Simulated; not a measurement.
# S2Re2P2, a composed functional: a self-consistent calculation at fixed positions

Program: an electronic-structure code (development build), plane waves with its own PAW datasets. The cell is a known structure type with other elements put in, at an estimated volume. It was generated, and needn't be a real material.

## Input

Lengths are in Å, energies in eV and positions fractional. Keys for the starting density, mixing and convergence are left out.

```yaml
crystal:
  lattice:
    - [3.764584, 0.0, 0.0]
    - [0.0, 3.764584, 0.0]
    - [0.0, 0.0, 6.55013]
  atoms:
    - { symbol: S, position: [0.25, 0.25, 0.6493] }
    - { symbol: S, position: [0.75, 0.75, 0.3507] }
    - { symbol: Re, position: [0.25, 0.25, 0.22921] }
    - { symbol: Re, position: [0.75, 0.75, 0.77079] }
    - { symbol: P, position: [0.75, 0.25, 0.0] }
    - { symbol: P, position: [0.25, 0.75, 0.0] }
kpoints:
  mp_grid: { grid: [5, 5, 3], shift: [0.5, 0.5, 0.0] }
magnetization:
  spin_polarized: false
scf:
  occupations: { method: fermi_dirac }
  lower_state_search: "off"
hamiltonian:
  pseudopotentials: { kind: paw }
  xc: { exchange: r2scan, correlation: pbe }
basis:
  ecutwfc: 500
```

## Result

- Free energy: -25086.4091 eV per cell, -4181.0682 eV per atom (its zero depends on the PAW datasets)
- Energy extrapolated to zero smearing: -25086.3668 eV per cell
- Valence electrons: 52
- k-points at the start of the run: 12
- Spin: not polarised

Electrons near each atom are the smooth valence density's integral over a sphere (radii in Å: S 1.32, Re 1.40, P 1.39). The spheres may overlap, only waves up to 11 Å⁻¹ are summed, and the values aren't ionic charges.

| Atom | Electrons |
|---|---|
| S 1 | 5.31 |
| S 2 | 5.31 |
| Re 3 | 13.79 |
| Re 4 | 13.79 |
| P 5 | 5.21 |
| P 6 | 5.21 |

Long-wave Fourier components of the smooth valence density, as its integral over the cell times exp(-iG·r), in electrons:

| h k l | d, Å | Re | Im |
|---|---|---|---|
| 0 0 1 | 6.550 | 5.54 | 0.00 |
| 0 0 2 | 3.275 | -14.8 | 0.00 |
| 0 1 1 | 3.264 | -13.0 | 0.00 |
| 0 1 -1 | 3.264 | 13.0 | 0.00 |
| 1 0 1 | 3.264 | -13.0 | 0.00 |
| 1 0 -1 | 3.264 | 13.0 | 0.00 |
| 1 1 0 | 2.662 | -15.8 | 0.00 |
| 1 -1 0 | 2.662 | 15.8 | 0.00 |
| 0 1 2 | 2.471 | -7.05 | 0.00 |
| 0 1 -2 | 2.471 | 7.05 | 0.00 |
| 1 0 2 | 2.471 | -7.05 | 0.00 |
| 1 0 -2 | 2.471 | 7.05 | 0.00 |
| 1 1 1 | 2.466 | 2.28 | 0.00 |
| 1 1 -1 | 2.466 | 2.28 | 0.00 |

This state isn't known to be the ground state.
